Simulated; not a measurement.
# Ba2P2Ag2, PBE: a self-consistent calculation at fixed positions

Program: an electronic-structure code (development build), plane waves with its own PAW datasets. The cell is strained, with displaced atoms. It was generated, and needn't be a real material.

## Input

Lengths are in Å, energies in eV and positions fractional. Keys for the starting density, mixing and convergence are left out.

```yaml
crystal:
  lattice:
    - [2.332274, 3.905262, 0.094387]
    - [-2.267861, 3.868074, 0.103745]
    - [-0.018375, 0.22461, 9.341345]
  atoms:
    - { symbol: Ba, position: [0.042923, 0.983135, 0.001418] }
    - { symbol: Ba, position: [0.01461, 0.988428, 0.500578] }
    - { symbol: P, position: [0.305497, 0.339471, 0.268148] }
    - { symbol: P, position: [0.666201, 0.666845, 0.752181] }
    - { symbol: Ag, position: [0.310731, 0.35106, 0.756515] }
    - { symbol: Ag, position: [0.674439, 0.664778, 0.251887] }
kpoints:
  mp_grid: { grid: [5, 5, 2], shift: [0.0, 0.5, 0.0] }
magnetization:
  spin_polarized: false
scf:
  occupations: { method: fermi_dirac }
  lower_state_search: "off"
hamiltonian:
  pseudopotentials: { kind: paw }
  xc: pbe
basis:
  ecutwfc: 420
```

## Result

- Free energy: -28595.9625 eV per cell, -4765.9937 eV per atom (its zero depends on the PAW datasets)
- Energy extrapolated to zero smearing: -28595.9573 eV per cell
- Valence electrons: 68
- k-points at the start of the run: 26
- Spin: not polarised

Electrons near each atom are the smooth valence density's integral over a sphere (radii in Å: Ba 1.40, P 1.39, Ag 1.40). The spheres may overlap, only waves up to 11 Å⁻¹ are summed, and the values aren't ionic charges.

| Atom | Electrons |
|---|---|
| Ba 1 | 7.35 |
| Ba 2 | 7.36 |
| P 3 | 4.40 |
| P 4 | 4.39 |
| Ag 5 | 18.10 |
| Ag 6 | 18.10 |

Long-wave Fourier components of the smooth valence density, as the integral over the cell of the density times exp(-iG·r), in electrons:

| h k l | d, Å | Re | Im |
|---|---|---|---|
| 0 0 1 | 9.332 | 0.05 | -0.03 |
| 0 0 2 | 4.666 | -26.4 | 2.41 |
| 1 0 0 | 3.986 | -4.68 | -2.67 |
| 0 1 0 | 3.929 | -9.16 | 1.79 |
| 1 1 0 | 3.883 | -8.75 | -1.10 |
| 1 0 1 | 3.695 | 21.0 | -0.43 |
| 0 1 1 | 3.659 | 19.1 | -1.29 |
| 1 1 1 | 3.650 | -20.0 | 0.04 |
| 1 0 -1 | 3.638 | -21.4 | -1.94 |
| 0 1 -1 | 3.584 | -19.3 | 0.93 |
| 1 1 -1 | 3.523 | 19.6 | -0.60 |
| 0 0 3 | 3.111 | -0.62 | -0.06 |
| 1 0 2 | 3.064 | 20.2 | -1.50 |
| 1 1 2 | 3.060 | 21.7 | -1.57 |

This state isn't known to be the ground state.
